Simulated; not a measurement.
# TlAlF4Si2N6, a composed functional: a self-consistent calculation at fixed positions

Program: an electronic-structure code (development build), plane waves with its own PAW datasets. The cell is a stack of two films. It was generated, and needn't be a real material.

## Input

Lengths are in Å, energies in eV and positions fractional. Keys for the starting density, mixing and convergence are left out.

```yaml
crystal:
  lattice:
    - [3.572834, 0.064327, 0.042336]
    - [-0.064327, -3.63135, 0.069687]
    - [0.166999, -0.274888, 14.308558]
  atoms:
    - { symbol: Tl, position: [0.624025, 0.926803, 0.414285] }
    - { symbol: Al, position: [0.151385, 0.403815, 0.186963] }
    - { symbol: F, position: [0.562356, 0.457396, 0.182279] }
    - { symbol: F, position: [0.067905, 0.003873, 0.188412] }
    - { symbol: F, position: [0.150683, 0.415578, 0.044651] }
    - { symbol: F, position: [0.125544, 0.422142, 0.321283] }
    - { symbol: Si, position: [0.316532, 0.746271, 0.566587] }
    - { symbol: Si, position: [0.310394, 0.725278, 0.798238] }
    - { symbol: "N", position: [0.813639, 0.728674, 0.684136] }
    - { symbol: "N", position: [0.759992, 0.691844, 0.930146] }
    - { symbol: "N", position: [0.344695, 0.210799, 0.68255] }
    - { symbol: "N", position: [0.37799, 0.187371, 0.920748] }
    - { symbol: "N", position: [0.813885, 0.23321, 0.575436] }
    - { symbol: "N", position: [0.831586, 0.24827, 0.804045] }
kpoints:
  mp_grid: { grid: [5, 5, 2], shift: [0.5, 0.0, 0.5] }
magnetization:
  spin_polarized: false
scf:
  occupations: { method: fermi_dirac, width: 0.067 }
  lower_state_search: "off"
hamiltonian:
  pseudopotentials: { kind: paw }
  xc: { exchange: pbe, correlation: lda }
basis:
  ecutwfc: 420
```

## Result

- Free energy: -18981.3322 eV per cell, -1355.8094 eV per atom (its zero depends on the PAW datasets)
- Energy extrapolated to zero smearing: -18981.2747 eV per cell
- Valence electrons: 82
- k-points at the start of the run: 25
- Spin: not polarised

Electrons near each atom are the smooth valence density's integral over a sphere (radii in Å: Tl 1.40, Al 1.40, F 0.96, Si 1.40, N 1.02). The spheres may overlap, only waves up to 11 Å⁻¹ are summed, and the values aren't ionic charges.

| Atom | Electrons |
|---|---|
| Tl 1 | 11.28 |
| Al 2 | 6.52 |
| F 3 | 6.91 |
| F 4 | 6.91 |
| F 5 | 6.63 |
| F 6 | 6.73 |
| Si 7 | 2.90 |
| Si 8 | 2.71 |
| N 9 | 4.35 |
| N 10 | 4.11 |
| N 11 | 4.34 |
| N 12 | 4.13 |
| N 13 | 4.39 |
| N 14 | 4.29 |

Long-wave Fourier components of the smooth valence density, as its integral over the cell times exp(-iG·r), in electrons:

| h k l | d, Å | Re | Im |
|---|---|---|---|
| 0 0 1 | 14.297 | -0.79 | -4.54 |
| 0 0 2 | 7.149 | -5.84 | -0.58 |
| 0 0 3 | 4.766 | 0.56 | 0.11 |
| 0 1 0 | 3.627 | -2.70 | -8.77 |
| 0 0 4 | 3.574 | -6.66 | 12.3 |
| 1 0 0 | 3.570 | 1.31 | 1.33 |
| 0 1 1 | 3.549 | -9.81 | -1.23 |
| 1 0 1 | 3.484 | -2.31 | -10.1 |
| 0 1 -1 | 3.484 | -9.34 | -7.38 |
| 1 0 -1 | 3.444 | 10.5 | -5.81 |
| 0 1 2 | 3.287 | -2.09 | 7.54 |
| 1 0 2 | 3.226 | -8.09 | -2.39 |
| 0 1 -2 | 3.185 | 6.01 | -1.46 |
| 1 0 -2 | 3.163 | 0.13 | 6.30 |

This state isn't known to be the ground state.
